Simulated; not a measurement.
# Bi4La2Au2, a composed functional: a self-consistent calculation at fixed positions

Program: an electronic-structure code (development build), plane waves with its own PAW datasets. The cell is strained, with displaced atoms. It was generated, and needn't be a real material.

## Input

Lengths are in Å, energies in eV and positions fractional. Keys for the starting density, mixing and convergence are left out.

```yaml
crystal:
  lattice:
    - [4.650493, -0.088174, -0.024848]
    - [-0.088174, 4.630682, 0.065816]
    - [-0.053406, 0.141455, 9.830812]
  atoms:
    - { symbol: Bi, position: [0.263953, 0.233653, 0.803537] }
    - { symbol: Bi, position: [0.747108, 0.716562, 0.170281] }
    - { symbol: La, position: [0.751935, 0.714232, 0.779878] }
    - { symbol: La, position: [0.260174, 0.203519, 0.23173] }
    - { symbol: Bi, position: [0.733124, 0.240677, 0.497107] }
    - { symbol: Bi, position: [0.262286, 0.760998, 0.501559] }
    - { symbol: Au, position: [0.734862, 0.275458, 0.010198] }
    - { symbol: Au, position: [0.273302, 0.72816, 0.995284] }
kpoints:
  mp_grid: { grid: [4, 4, 2], shift: [0.5, 0.5, 0.5] }
magnetization:
  spin_polarized: false
scf:
  occupations: { method: fermi_dirac }
  lower_state_search: "off"
hamiltonian:
  pseudopotentials: { kind: paw }
  xc: { exchange: r2scan, correlation: pbesol }
basis:
  ecutwfc: 500
```

## Result

- Free energy: -88612.7962 eV per cell, -11076.5995 eV per atom (its zero depends on the PAW datasets)
- Energy extrapolated to zero smearing: -88612.7437 eV per cell
- Valence electrons: 120
- k-points at the start of the run: 16
- Spin: not polarised

Electrons near each atom are the smooth valence density's integral over a sphere (radii in Å: Bi 1.40, La 1.40, Au 1.40). The spheres may overlap, only waves up to 11 Å⁻¹ are summed, and the values aren't ionic charges.

| Atom | Electrons |
|---|---|
| Bi 1 | 12.98 |
| Bi 2 | 13.07 |
| La 3 | 8.25 |
| La 4 | 8.23 |
| Bi 5 | 12.89 |
| Bi 6 | 12.90 |
| Au 7 | 18.03 |
| Au 8 | 17.98 |

Long-wave Fourier components of the smooth valence density, as its integral over the cell times exp(-iG·r), in electrons:

| h k l | d, Å | Re | Im |
|---|---|---|---|
| 0 0 1 | 9.827 | 22.4 | 0.10 |
| 0 0 2 | 4.914 | 25.4 | -2.37 |
| 1 0 0 | 4.648 | -7.30 | 0.12 |
| 0 1 0 | 4.627 | -3.86 | -0.01 |
| 0 1 1 | 4.232 | -1.05 | 1.88 |
| 1 0 -1 | 4.218 | -10.6 | 2.32 |
| 1 0 1 | 4.186 | 6.55 | 1.92 |
| 0 1 -1 | 4.141 | -11.9 | 2.12 |
| 0 1 2 | 3.417 | 5.50 | 4.09 |
| 1 0 -2 | 3.393 | -15.9 | 2.54 |
| 1 0 2 | 3.360 | 8.29 | 2.02 |
| 1 -1 0 | 3.343 | -16.2 | -6.13 |
| 0 1 -2 | 3.322 | -10.8 | 0.87 |
| 0 0 3 | 3.276 | -12.2 | -5.12 |

This state isn't known to be the ground state.
